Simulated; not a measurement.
# B5H9, r2SCAN: a self-consistent calculation at fixed positions

Program: an electronic-structure code (development build), plane waves with its own PAW datasets. The cell is a crystal's, with a point defect. It was generated, and needn't be a real material.

## Input

Lengths are in Å, energies in eV and positions fractional. Keys for the starting density, mixing and convergence are left out.

```yaml
crystal:
  lattice:
    - [-0.068892, 0.022297, 5.237381]
    - [3.625613, -3.590729, 2.55801]
    - [3.724955, 3.621178, -2.649696]
  atoms:
    - { symbol: B, position: [0.211235, 0.007534, 0.00547] }
    - { symbol: H, position: [0.084236, 0.331456, 0.315101] }
    - { symbol: H, position: [0.426455, 0.664411, 0.328729] }
    - { symbol: H, position: [0.080481, 0.677609, 0.666708] }
    - { symbol: H, position: [0.757323, 0.343942, 0.655074] }
    - { symbol: H, position: [0.415803, 0.994452, 0.013114] }
    - { symbol: H, position: [0.985085, 0.191548, 0.183563] }
    - { symbol: B, position: [0.163547, 0.827186, 0.163834] }
    - { symbol: B, position: [0.99021, 0.833684, 0.828764] }
    - { symbol: B, position: [0.815018, 0.166917, 0.821202] }
    - { symbol: B, position: [0.956845, 0.993559, 0.246319] }
    - { symbol: H, position: [0.96911, 0.720177, 0.99614] }
    - { symbol: H, position: [0.71675, 0.011829, 0.728701] }
    - { symbol: H, position: [0.69068, 0.275096, 0.014817] }
kpoints:
  mp_grid: { grid: [4, 4, 4], shift: [0.5, 0.5, 0.5] }
magnetization:
  spin_polarized: false
scf:
  occupations: { method: fermi_dirac }
  lower_state_search: "off"
hamiltonian:
  pseudopotentials: { kind: paw }
  xc: r2scan
basis:
  ecutwfc: 500
```

## Result

- Free energy: -914.9760 eV per cell, -65.3554 eV per atom (its zero depends on the PAW datasets)
- Energy extrapolated to zero smearing: -914.9756 eV per cell
- Valence electrons: 24
- k-points at the start of the run: 32
- Spin: not polarised

Electrons near each atom are the smooth valence density's integral over a sphere (radii in Å: B 1.15, H 0.66). The spheres may overlap, only waves up to 11 Å⁻¹ are summed, and the values aren't ionic charges.

| Atom | Electrons |
|---|---|
| B 1 | 3.63 |
| H 2 | 0.53 |
| H 3 | 0.68 |
| H 4 | 0.71 |
| H 5 | 0.65 |
| H 6 | 0.93 |
| H 7 | 0.71 |
| B 8 | 4.12 |
| B 9 | 3.66 |
| B 10 | 3.48 |
| B 11 | 3.09 |
| H 12 | 0.76 |
| H 13 | 0.92 |
| H 14 | 0.64 |

Long-wave Fourier components of the smooth valence density, as its integral over the cell times exp(-iG·r), in electrons:

| h k l | d, Å | Re | Im |
|---|---|---|---|
| 0 0 1 | 5.177 | 6.73 | -0.36 |
| 0 1 0 | 5.133 | 7.88 | 1.18 |
| 1 0 -1 | 4.317 | 6.73 | -1.35 |
| 1 0 0 | 4.259 | 7.31 | -0.39 |
| 1 1 -1 | 4.224 | 5.87 | 0.12 |
| 1 1 0 | 4.213 | 8.11 | 0.69 |
| 0 1 1 | 3.674 | 5.30 | -0.05 |
| 0 1 -1 | 3.617 | 3.50 | 1.05 |
| 1 0 -2 | 2.808 | -1.97 | -1.66 |
| 1 -1 -1 | 2.804 | -1.19 | -1.31 |
| 1 -1 0 | 2.775 | -1.43 | -1.70 |
| 1 1 -2 | 2.770 | -2.49 | -1.59 |
| 1 0 1 | 2.760 | -1.73 | -1.19 |
| 1 1 1 | 2.760 | -1.24 | -1.06 |

This state isn't known to be the ground state.
